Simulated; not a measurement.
# Rb4H4MnPtSb, a composed functional: a self-consistent calculation at fixed positions

Program: an electronic-structure code (development build), plane waves with its own PAW datasets. The cell is a stack of two films. It was generated, and needn't be a real material.

## Input

Lengths are in Å, energies in eV and positions fractional. Keys for the starting density, mixing and convergence are left out.

```yaml
crystal:
  lattice:
    - [4.200334, 0.039243, 0.0318]
    - [2.066182, -3.504004, 0.030048]
    - [0.130426, -0.067002, 18.510891]
  atoms:
    - { symbol: Rb, position: [0.386399, 0.667292, 0.051498] }
    - { symbol: Rb, position: [0.771548, 0.915009, 0.236953] }
    - { symbol: Rb, position: [0.085169, 0.254921, 0.415337] }
    - { symbol: Rb, position: [0.439473, 0.504687, 0.612023] }
    - { symbol: H, position: [0.009481, 0.348044, 0.142748] }
    - { symbol: H, position: [0.447431, 0.592706, 0.324538] }
    - { symbol: H, position: [0.732518, 0.934283, 0.521654] }
    - { symbol: H, position: [0.098652, 0.276228, 0.721958] }
    - { symbol: Mn, position: [0.803259, 0.250905, 0.957841] }
    - { symbol: Pt, position: [0.815395, 0.185732, 0.795859] }
    - { symbol: Sb, position: [0.448184, 0.854115, 0.900879] }
kpoints:
  mp_grid: { grid: [5, 5, 1], shift: [0.0, 0.5, 0.5] }
magnetization:
  spin_polarized: false
scf:
  occupations: { method: fermi_dirac }
  lower_state_search: "off"
hamiltonian:
  pseudopotentials: { kind: paw }
  xc:
    exchange: { pbe: { weight: 1.0, kappa: 1.063, mu: 0.1003 } }
    correlation: { pbe: { weight: 1.0, beta: 0.0405 } }
basis:
  ecutwfc: 420
```

## Result

- Free energy: -35483.2146 eV per cell, -3225.7468 eV per atom (its zero depends on the PAW datasets)
- Energy extrapolated to zero smearing: -35483.1014 eV per cell
- Valence electrons: 88
- k-points at the start of the run: 13
- Spin: not polarised

Electrons near each atom are the smooth valence density's integral over a sphere (radii in Å: Rb 1.40, H 0.66, Mn 1.40, Pt 1.40, Sb 1.40). The spheres may overlap, only waves up to 11 Å⁻¹ are summed, and the values aren't ionic charges.

| Atom | Electrons |
|---|---|
| Rb 1 | 7.62 |
| Rb 2 | 7.47 |
| Rb 3 | 7.46 |
| Rb 4 | 7.45 |
| H 5 | 0.58 |
| H 6 | 0.59 |
| H 7 | 0.58 |
| H 8 | 0.54 |
| Mn 9 | 14.57 |
| Pt 10 | 16.63 |
| Sb 11 | 13.17 |

Long-wave Fourier components of the smooth valence density, as its integral over the cell times exp(-iG·r), in electrons:

| h k l | d, Å | Re | Im |
|---|---|---|---|
| 0 0 1 | 18.509 | 25.2 | 18.7 |
| 0 0 2 | 9.255 | 5.50 | 22.0 |
| 0 0 3 | 6.170 | -0.57 | 11.1 |
| 0 0 4 | 4.627 | 1.71 | 3.83 |
| 0 0 5 | 3.702 | 14.2 | 1.84 |
| 1 0 0 | 3.638 | -3.76 | 16.6 |
| 1 1 0 | 3.578 | 24.2 | -13.8 |
| 1 0 1 | 3.576 | -13.5 | 7.47 |
| 1 0 -1 | 3.564 | 2.66 | 15.0 |
| 1 1 1 | 3.523 | 21.1 | 5.36 |
| 0 1 0 | 3.523 | 6.85 | -13.4 |
| 1 1 -1 | 3.502 | 6.86 | -27.9 |
| 0 1 1 | 3.466 | 18.2 | 2.22 |
| 0 1 -1 | 3.456 | -3.68 | -2.92 |

This state isn't known to be the ground state.
